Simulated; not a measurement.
# ErAs, PBE: a self-consistent calculation at fixed positions

Program: an electronic-structure code (development build), plane waves with its own PAW datasets. The cell is a known structure type with other elements put in, at an estimated volume. It was generated, and needn't be a real material.

## Input

Lengths are in Å, energies in eV and positions fractional. Keys for the starting density, mixing and convergence are left out.

```yaml
crystal:
  lattice:
    - [0.0, 2.953012, 2.953012]
    - [2.953012, 0.0, 2.953012]
    - [2.953012, 2.953012, 0.0]
  atoms:
    - { symbol: Er, position: [0.0, 0.0, 0.0] }
    - { symbol: As, position: [0.5, 0.5, 0.5] }
kpoints:
  mp_grid: { grid: [5, 5, 5], shift: [0.0, 0.0, 0.0] }
magnetization:
  spin_polarized: false
scf:
  occupations: { method: fermi_dirac }
  lower_state_search: "off"
hamiltonian:
  pseudopotentials: { kind: paw }
  xc: pbe
basis:
  ecutwfc: 420
```

## Result

- Free energy: -16944.7533 eV per cell, -8472.3767 eV per atom (its zero depends on the PAW datasets)
- Energy extrapolated to zero smearing: -16944.4791 eV per cell
- Valence electrons: 37
- k-points at the start of the run: 10
- Spin: not polarised

Electrons near each atom are the smooth valence density's integral over a sphere (radii in Å: Er 1.40, As 1.40). The spheres may overlap, only waves up to 11 Å⁻¹ are summed, and the values aren't ionic charges.

| Atom | Electrons |
|---|---|
| Er 1 | 19.94 |
| As 2 | 14.12 |

Long-wave Fourier components of the smooth valence density, as its integral over the cell times exp(-iG·r), in electrons:

| h k l | d, Å | Re | Im |
|---|---|---|---|
| 0 0 1 | 3.410 | 4.71 | 0.00 |
| 0 1 0 | 3.410 | 4.71 | 0.00 |
| 1 0 0 | 3.410 | 4.71 | 0.00 |
| 1 1 1 | 3.410 | 4.71 | 0.00 |
| 0 1 1 | 2.953 | 24.3 | 0.00 |
| 1 0 1 | 2.953 | 24.3 | 0.00 |
| 1 1 0 | 2.953 | 24.3 | 0.00 |
| 0 1 -1 | 2.088 | 18.2 | 0.00 |
| 1 0 -1 | 2.088 | 18.2 | 0.00 |
| 1 1 2 | 2.088 | 18.2 | 0.00 |
| 1 2 1 | 2.088 | 18.2 | 0.00 |
| 1 -1 0 | 2.088 | 18.2 | 0.00 |
| 2 1 1 | 2.088 | 18.2 | 0.00 |
| 0 1 2 | 1.781 | 2.63 | 0.00 |

This state isn't known to be the ground state.
